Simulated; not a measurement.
# PtGa2, r2SCAN with spin-orbit coupling: a self-consistent calculation at fixed positions

Program: an electronic-structure code (development build), plane waves with its own PAW datasets. The cell is a known structure type with other elements put in, then strained and with its atoms displaced. It was generated, and needn't be a real material.

## Input

Lengths are in Å, energies in eV and positions fractional. Keys for the starting density, mixing and convergence are left out.

```yaml
crystal:
  lattice:
    - [0.098365, 3.046096, 3.014542]
    - [3.071636, 0.095128, 3.017779]
    - [3.03187, 3.009566, 0.134894]
  atoms:
    - { symbol: Pt, position: [0.001473, 0.991788, 0.003876] }
    - { symbol: Ga, position: [0.248972, 0.249011, 0.252847] }
    - { symbol: Ga, position: [0.773071, 0.731228, 0.74814] }
kpoints:
  mp_grid: { grid: [5, 5, 5], shift: [0.0, 0.0, 0.0] }
magnetization:
  noncollinear: true
  spin_orbit: true
scf:
  occupations: { method: fermi_dirac }
hamiltonian:
  pseudopotentials: { kind: paw_fr }
  xc: r2scan
basis:
  ecutwfc: 500
```

## Result

- Free energy: -20089.3002 eV per cell, -6696.4334 eV per atom (its zero depends on the PAW datasets)
- Energy extrapolated to zero smearing: -20089.2840 eV per cell
- Valence electrons: 44
- k-points at the start of the run: 63
- Spin: spinor wavefunctions, with every site's spin moment under 0.01 μB

Electrons near each atom are the smooth valence density's integral over a sphere (radii in Å: Pt 1.40, Ga 1.40). The spheres may overlap, only waves up to 11 Å⁻¹ are summed, and the values aren't ionic charges.

| Atom | Electrons |
|---|---|
| Pt 1 | 17.36 |
| Ga 2 | 12.16 |
| Ga 3 | 12.16 |

Long-wave Fourier components of the smooth valence density, as its integral over the cell times exp(-iG·r), in electrons:

| h k l | d, Å | Re | Im |
|---|---|---|---|
| 1 1 1 | 3.564 | 12.4 | 0.23 |
| 0 1 0 | 3.415 | 11.0 | 0.56 |
| 1 0 0 | 3.412 | 13.6 | -0.20 |
| 0 0 1 | 3.354 | 11.7 | -0.29 |
| 0 1 1 | 3.000 | -7.16 | -0.77 |
| 1 0 1 | 2.978 | -7.15 | 0.94 |
| 1 1 0 | 2.944 | -7.24 | 0.58 |
| 1 2 1 | 2.151 | 21.7 | 1.25 |
| 2 1 1 | 2.141 | 21.6 | -1.10 |
| 1 1 2 | 2.133 | 21.6 | -0.24 |
| 1 -1 0 | 2.095 | 20.9 | -2.28 |
| 1 0 -1 | 2.055 | 20.7 | -0.83 |
| 0 1 -1 | 2.049 | 20.6 | 1.42 |
| 1 2 2 | 1.845 | 4.52 | 0.19 |

This state isn't known to be the ground state.
